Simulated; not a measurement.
# MnNbF6, r2SCAN0: a self-consistent calculation at fixed positions

Program: an electronic-structure code (development build), plane waves with its own PAW datasets. The cell is strained, with displaced atoms. It was generated, and needn't be a real material.

## Input

Lengths are in Å, energies in eV and positions fractional. Keys for the starting density, mixing and convergence are left out.

```yaml
crystal:
  lattice:
    - [5.085452, -0.091295, -0.043175]
    - [-2.62179, 4.657361, 0.162117]
    - [0.014228, -2.929841, 4.498191]
  atoms:
    - { symbol: Mn, position: [0.492459, 0.981124, 0.492907] }
    - { symbol: Nb, position: [0.010078, 0.993314, 0.012686] }
    - { symbol: F, position: [0.343788, 0.474903, 0.239609] }
    - { symbol: F, position: [0.766593, 0.116314, 0.247146] }
    - { symbol: F, position: [0.139614, 0.909718, 0.255664] }
    - { symbol: F, position: [0.66216, 0.530412, 0.760048] }
    - { symbol: F, position: [0.227875, 0.88213, 0.740839] }
    - { symbol: F, position: [0.855288, 0.102131, 0.758057] }
kpoints:
  mp_grid: { grid: [3, 3, 2], shift: [0, 0, 0] }
magnetization:
  spin_polarized: false
scf:
  occupations: { method: fermi_dirac }
hamiltonian:
  pseudopotentials: { kind: paw }
  xc: r2scan0
basis:
  ecutwfc: 500
```

## Result

The hybrid ran on the mesh above. Its free energy and density were then corrected to a 4×5×4 mesh, by adding the change that an r2SCAN run showed between the two meshes.

- Free energy: -13323.8295 eV per cell, -1665.4787 eV per atom (its zero depends on the PAW datasets)
- Valence electrons: 70
- k-points at the start of the run: 10
- Spin: not polarised

Electrons near each atom are the smooth valence density's integral over a sphere (radii in Å: Mn 1.40, Nb 1.40, F 0.96). The spheres may overlap, only waves up to 11 Å⁻¹ are summed, and the values aren't ionic charges.

| Atom | Electrons |
|---|---|
| Mn 1 | 14.83 |
| Nb 2 | 12.40 |
| F 3 | 6.80 |
| F 4 | 6.83 |
| F 5 | 6.89 |
| F 6 | 6.80 |
| F 7 | 6.85 |
| F 8 | 6.81 |

Long-wave Fourier components of the smooth valence density, as the integral over the cell of the density times exp(-iG·r), in electrons:

| h k l | d, Å | Re | Im |
|---|---|---|---|
| 0 0 1 | 4.585 | -2.82 | -1.21 |
| 1 -1 0 | 4.347 | -1.33 | 0.00 |
| 0 1 -1 | 4.286 | -1.00 | -0.26 |
| 1 0 0 | 4.199 | -0.99 | -0.77 |
| 0 1 0 | 3.939 | 27.0 | 1.59 |
| 1 -1 1 | 3.701 | 26.6 | -1.36 |
| 1 0 -1 | 3.671 | 26.4 | 0.73 |
| 1 -1 -1 | 2.795 | 10.7 | -0.09 |
| 1 0 1 | 2.728 | 8.79 | 1.05 |
| 0 1 -2 | 2.677 | 9.23 | 1.43 |
| 1 -2 1 | 2.668 | 2.12 | -3.17 |
| 1 1 -1 | 2.588 | 2.26 | 1.99 |
| 2 -1 0 | 2.541 | 1.31 | -1.95 |
| 0 1 1 | 2.428 | -7.28 | -2.37 |

This state isn't known to be the ground state. Spin polarisation was switched off, and a magnetic state may lie much lower.
